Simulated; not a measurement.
# RuEr, PBE: a self-consistent calculation at fixed positions

Program: an electronic-structure code (development build), plane waves with its own PAW datasets. The cell is a known structure type with other elements put in, then strained and with its atoms displaced. It was generated, and needn't be a real material.

## Input

Lengths are in Å, energies in eV and positions fractional. Keys for the starting density, mixing and convergence are left out.

```yaml
crystal:
  lattice:
    - [3.626079, 0.036434, 0.025054]
    - [0.036434, 3.555179, -0.050215]
    - [0.025054, -0.050215, 3.620272]
  atoms:
    - { symbol: Ru, position: [0.009246, 0.037126, 0.054495] }
    - { symbol: Er, position: [0.520756, 0.57569, 0.494353] }
kpoints:
  mp_grid: { grid: [5, 5, 5], shift: [0.5, 0.0, 0.5] }
magnetization:
  spin_polarized: false
scf:
  occupations: { method: fermi_dirac }
  lower_state_search: "off"
hamiltonian:
  pseudopotentials: { kind: paw }
  xc: pbe
basis:
  ecutwfc: 420
```

## Result

- Free energy: -17964.4103 eV per cell, -8982.2052 eV per atom (its zero depends on the PAW datasets)
- Energy extrapolated to zero smearing: -17964.1236 eV per cell
- Valence electrons: 38
- k-points at the start of the run: 63
- Spin: not polarised

Electrons near each atom are the smooth valence density's integral over a sphere (radii in Å: Ru 1.40, Er 1.40). The spheres may overlap, only waves up to 11 Å⁻¹ are summed, and the values aren't ionic charges.

| Atom | Electrons |
|---|---|
| Ru 1 | 14.85 |
| Er 2 | 19.99 |

Long-wave Fourier components of the smooth valence density, as its integral over the cell times exp(-iG·r), in electrons:

| h k l | d, Å | Re | Im |
|---|---|---|---|
| 1 0 0 | 3.625 | -4.83 | 1.46 |
| 0 0 1 | 3.619 | -5.60 | -4.38 |
| 0 1 0 | 3.554 | -3.46 | 4.79 |
| 1 0 1 | 2.580 | 20.6 | -4.46 |
| 0 1 -1 | 2.572 | 19.5 | -5.45 |
| 1 1 0 | 2.564 | 18.5 | -9.73 |
| 1 0 -1 | 2.543 | 20.5 | 0.16 |
| 1 -1 0 | 2.512 | 19.9 | 5.70 |
| 0 1 1 | 2.501 | 18.2 | -9.75 |
| 1 1 -1 | 2.103 | -2.45 | 6.80 |
| 1 -1 1 | 2.093 | -3.90 | -5.04 |
| 1 1 1 | 2.082 | -4.07 | 2.15 |
| 1 -1 -1 | 2.035 | -4.81 | -0.26 |
| 2 0 0 | 1.813 | 13.5 | -2.89 |

This state isn't known to be the ground state.
